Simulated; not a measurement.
# Te4Al2Ce2, r2SCAN: a self-consistent calculation at fixed positions

Program: an electronic-structure code (development build), plane waves with its own PAW datasets. The cell is a known structure type with other elements put in, then strained and with its atoms displaced. It was generated, and needn't be a real material.

## Input

Lengths are in Å, energies in eV and positions fractional. Keys for the starting density, mixing and convergence are left out.

```yaml
crystal:
  lattice:
    - [-0.179586, 6.672331, 0.14057]
    - [6.891151, -0.179586, 0.127607]
    - [3.238351, 3.117012, -6.008168]
  atoms:
    - { symbol: Te, position: [0.395175, 0.353859, 0.738912] }
    - { symbol: Te, position: [0.66689, 0.113226, 0.251049] }
    - { symbol: Te, position: [0.88421, 0.893859, 0.722984] }
    - { symbol: Te, position: [0.124746, 0.591096, 0.258906] }
    - { symbol: Al, position: [0.0276, 0.018016, 0.975858] }
    - { symbol: Al, position: [0.770127, 0.240547, 0.493471] }
    - { symbol: Ce, position: [0.508136, 0.497196, 0.007879] }
    - { symbol: Ce, position: [0.236396, 0.771563, 0.508578] }
kpoints:
  mp_grid: { grid: [3, 3, 3], shift: [0.5, 0.5, 0.5] }
magnetization:
  spin_polarized: false
scf:
  occupations: { method: fermi_dirac }
  lower_state_search: standard
hamiltonian:
  pseudopotentials: { kind: paw }
  xc: r2scan
basis:
  ecutwfc: 500
```

## Result

- Free energy: -42241.8267 eV per cell, -5280.2283 eV per atom (its zero depends on the PAW datasets)
- Energy extrapolated to zero smearing: -42241.5297 eV per cell
- Valence electrons: 94
- k-points at the start of the run: 14
- Spin: not polarised

Electrons near each atom are the smooth valence density's integral over a sphere (radii in Å: Te 1.40, Al 1.40, Ce 1.40). The spheres may overlap, only waves up to 11 Å⁻¹ are summed, and the values aren't ionic charges.

| Atom | Electrons |
|---|---|
| Te 1 | 14.26 |
| Te 2 | 14.29 |
| Te 3 | 14.39 |
| Te 4 | 14.31 |
| Al 5 | 1.85 |
| Al 6 | 1.99 |
| Ce 7 | 9.43 |
| Ce 8 | 9.46 |

Long-wave Fourier components of the smooth valence density, as its integral over the cell times exp(-iG·r), in electrons:

| h k l | d, Å | Re | Im |
|---|---|---|---|
| 0 0 1 | 6.135 | -4.20 | 0.03 |
| 0 1 0 | 6.104 | -4.54 | 2.78 |
| 1 0 0 | 5.964 | -3.83 | -4.07 |
| 0 1 1 | 5.903 | -8.64 | -4.22 |
| 1 0 1 | 5.750 | -7.33 | 3.79 |
| 1 -1 0 | 4.920 | 0.79 | 2.30 |
| 1 1 1 | 4.661 | -0.30 | -1.31 |
| 1 -1 -1 | 3.846 | 4.07 | -42.8 |
| 1 -1 1 | 3.831 | 21.0 | 44.1 |
| 1 1 0 | 3.818 | 16.2 | 43.8 |
| 1 1 2 | 3.613 | 15.8 | -44.9 |
| 0 1 -1 | 3.578 | -6.85 | -9.19 |
| 1 0 -1 | 3.555 | -8.38 | 7.14 |
| 0 1 2 | 3.456 | -3.58 | 5.92 |

This state isn't known to be the ground state.
